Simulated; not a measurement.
# Si8La4, r2SCAN: a self-consistent calculation at fixed positions

Program: an electronic-structure code (development build), plane waves with its own PAW datasets. The cell is a slab in vacuum. It was generated, and needn't be a real material.

## Input

Lengths are in Å, energies in eV and positions fractional. Keys for the starting density, mixing and convergence are left out.

```yaml
crystal:
  lattice:
    - [7.680229, 0.0, 0.0]
    - [1.245162, -4.197252, 0.0]
    - [0.0, 0.0, 24.42251099]
  atoms:
    - { symbol: Si, position: [0.302716, 0.339671, 0.45854022] }
    - { symbol: Si, position: [0.465635, 0.283708, 0.63588873] }
    - { symbol: Si, position: [0.721792, 0.645755, 0.41848163] }
    - { symbol: Si, position: [0.913739, 0.584006, 0.59266538] }
    - { symbol: Si, position: [0.455686, 0.768205, 0.44269607] }
    - { symbol: Si, position: [0.615406, 0.692465, 0.61942373] }
    - { symbol: Si, position: [0.006239, 0.437963, 0.49268102] }
    - { symbol: Si, position: [0.178896, 0.415258, 0.65196044] }
    - { symbol: La, position: [0.044723, 0.994389, 0.38458812] }
    - { symbol: La, position: [0.256495, 0.883706, 0.55840029] }
    - { symbol: La, position: [0.520121, 0.225687, 0.34803956] }
    - { symbol: La, position: [0.69433, 0.146965, 0.5152164] }
kpoints:
  mp_grid: { grid: [3, 4, 1], shift: [0.0, 0.5, 0.0] }
magnetization:
  spin_polarized: false
scf:
  occupations: { method: fermi_dirac }
  lower_state_search: "off"
hamiltonian:
  pseudopotentials: { kind: paw }
  xc: r2scan
efield:
  axis: 3
  dipole_correction: true
basis:
  ecutwfc: 500
```

## Result

- Free energy: -30172.2248 eV per cell, -2514.3521 eV per atom (its zero depends on the PAW datasets)
- Energy extrapolated to zero smearing: -30172.0819 eV per cell
- Valence electrons: 76
- k-points at the start of the run: 6
- Spin: not polarised

Electrons near each atom are the smooth valence density's integral over a sphere (radii in Å: Si 1.40, La 1.40). The spheres may overlap, only waves up to 11 Å⁻¹ are summed, and the values aren't ionic charges.

| Atom | Electrons |
|---|---|
| Si 1 | 3.44 |
| Si 2 | 3.41 |
| Si 3 | 3.54 |
| Si 4 | 3.31 |
| Si 5 | 3.70 |
| Si 6 | 3.33 |
| Si 7 | 3.33 |
| Si 8 | 3.30 |
| La 9 | 8.10 |
| La 10 | 8.22 |
| La 11 | 8.16 |
| La 12 | 8.19 |

Long-wave Fourier components of the smooth valence density, as its integral over the cell times exp(-iG·r), in electrons:

| h k l | d, Å | Re | Im |
|---|---|---|---|
| 0 0 1 | 24.422 | -61.0 | -4.50 |
| 0 0 2 | 12.211 | 27.1 | 4.56 |
| 0 0 3 | 8.141 | 2.29 | -0.04 |
| 1 0 0 | 7.363 | -6.58 | -2.68 |
| 1 0 1 | 7.050 | 6.60 | 2.73 |
| 1 0 -1 | 7.050 | 1.40 | 0.26 |
| 1 0 2 | 6.306 | -2.22 | 0.81 |
| 1 0 -2 | 6.306 | 4.22 | 1.27 |
| 0 0 4 | 6.106 | -12.6 | -5.49 |
| 1 0 3 | 5.461 | -1.32 | -5.22 |
| 1 0 -3 | 5.461 | -5.13 | -0.88 |
| 0 0 5 | 4.885 | 6.63 | 8.35 |
| 1 0 4 | 4.700 | 0.12 | 6.68 |
| 1 0 -4 | 4.700 | 0.96 | 0.88 |

This state isn't known to be the ground state.
